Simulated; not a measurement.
# Mg4S4H4O4, PBE: a self-consistent calculation at fixed positions

Program: an electronic-structure code (development build), plane waves with its own PAW datasets. The cell is a known structure type with other elements put in, at an estimated volume. It was generated, and needn't be a real material.

## Input

Lengths are in Å, energies in eV and positions fractional. Keys for the starting density, mixing and convergence are left out.

```yaml
crystal:
  lattice:
    - [10.844671, 0.0, 0.0]
    - [0.0, 3.289083, 0.0]
    - [0.0, 0.0, 5.005941]
  atoms:
    - { symbol: Mg, position: [0.1322, 0.75, 0.5109] }
    - { symbol: Mg, position: [0.3678, 0.25, 0.0109] }
    - { symbol: Mg, position: [0.6322, 0.75, 0.9891] }
    - { symbol: Mg, position: [0.8678, 0.25, 0.4891] }
    - { symbol: S, position: [0.4517, 0.75, 0.7816] }
    - { symbol: S, position: [0.0483, 0.25, 0.2816] }
    - { symbol: S, position: [0.9517, 0.75, 0.7184] }
    - { symbol: S, position: [0.5483, 0.25, 0.2184] }
    - { symbol: H, position: [0.9247, 0.75, 0.916] }
    - { symbol: H, position: [0.5753, 0.25, 0.416] }
    - { symbol: H, position: [0.4247, 0.75, 0.584] }
    - { symbol: H, position: [0.0753, 0.25, 0.084] }
    - { symbol: O, position: [0.2047, 0.25, 0.7473] }
    - { symbol: O, position: [0.2953, 0.75, 0.2473] }
    - { symbol: O, position: [0.7047, 0.25, 0.7527] }
    - { symbol: O, position: [0.7953, 0.75, 0.2527] }
kpoints:
  mp_grid: { grid: [2, 6, 4], shift: [0.5, 0.5, 0.0] }
magnetization:
  spin_polarized: false
scf:
  occupations: { method: fermi_dirac }
  lower_state_search: "off"
hamiltonian:
  pseudopotentials: { kind: paw }
  xc: pbe
basis:
  ecutwfc: 420
```

## Result

- Free energy: -13622.7351 eV per cell, -851.4209 eV per atom (its zero depends on the PAW datasets)
- Energy extrapolated to zero smearing: -13622.5030 eV per cell
- Valence electrons: 92
- k-points at the start of the run: 9
- Spin: not polarised

Electrons near each atom are the smooth valence density's integral over a sphere (radii in Å: Mg 1.40, S 1.32, H 0.66, O 0.95). The spheres may overlap, only waves up to 11 Å⁻¹ are summed, and the values aren't ionic charges.

| Atom | Electrons |
|---|---|
| Mg 1 | 9.85 |
| Mg 2 | 9.85 |
| Mg 3 | 9.85 |
| Mg 4 | 9.85 |
| S 5 | 6.09 |
| S 6 | 6.09 |
| S 7 | 6.09 |
| S 8 | 6.09 |
| H 9 | 1.15 |
| H 10 | 1.15 |
| H 11 | 1.15 |
| H 12 | 1.15 |
| O 13 | 5.46 |
| O 14 | 5.46 |
| O 15 | 5.46 |
| O 16 | 5.46 |

Long-wave Fourier components of the smooth valence density, as its integral over the cell times exp(-iG·r), in electrons:

| h k l | d, Å | Re | Im |
|---|---|---|---|
| 2 0 0 | 5.422 | -4.65 | 0.00 |
| 1 0 1 | 4.545 | -23.3 | 0.00 |
| 1 0 -1 | 4.545 | -23.3 | 0.00 |
| 2 0 1 | 3.678 | 3.80 | 0.00 |
| 2 0 -1 | 3.678 | -3.80 | 0.00 |
| 3 0 1 | 2.931 | 21.6 | 0.00 |
| 3 0 -1 | 2.931 | 21.6 | 0.00 |
| 2 1 0 | 2.812 | 11.0 | 0.00 |
| 2 -1 0 | 2.812 | -11.0 | 0.00 |
| 0 1 1 | 2.749 | 4.59 | 0.00 |
| 0 1 -1 | 2.749 | -4.59 | 0.00 |
| 4 0 0 | 2.711 | -17.5 | 0.00 |
| 1 1 1 | 2.665 | -19.9 | 0.00 |
| 1 1 -1 | 2.665 | -19.9 | 0.00 |

This state isn't known to be the ground state.
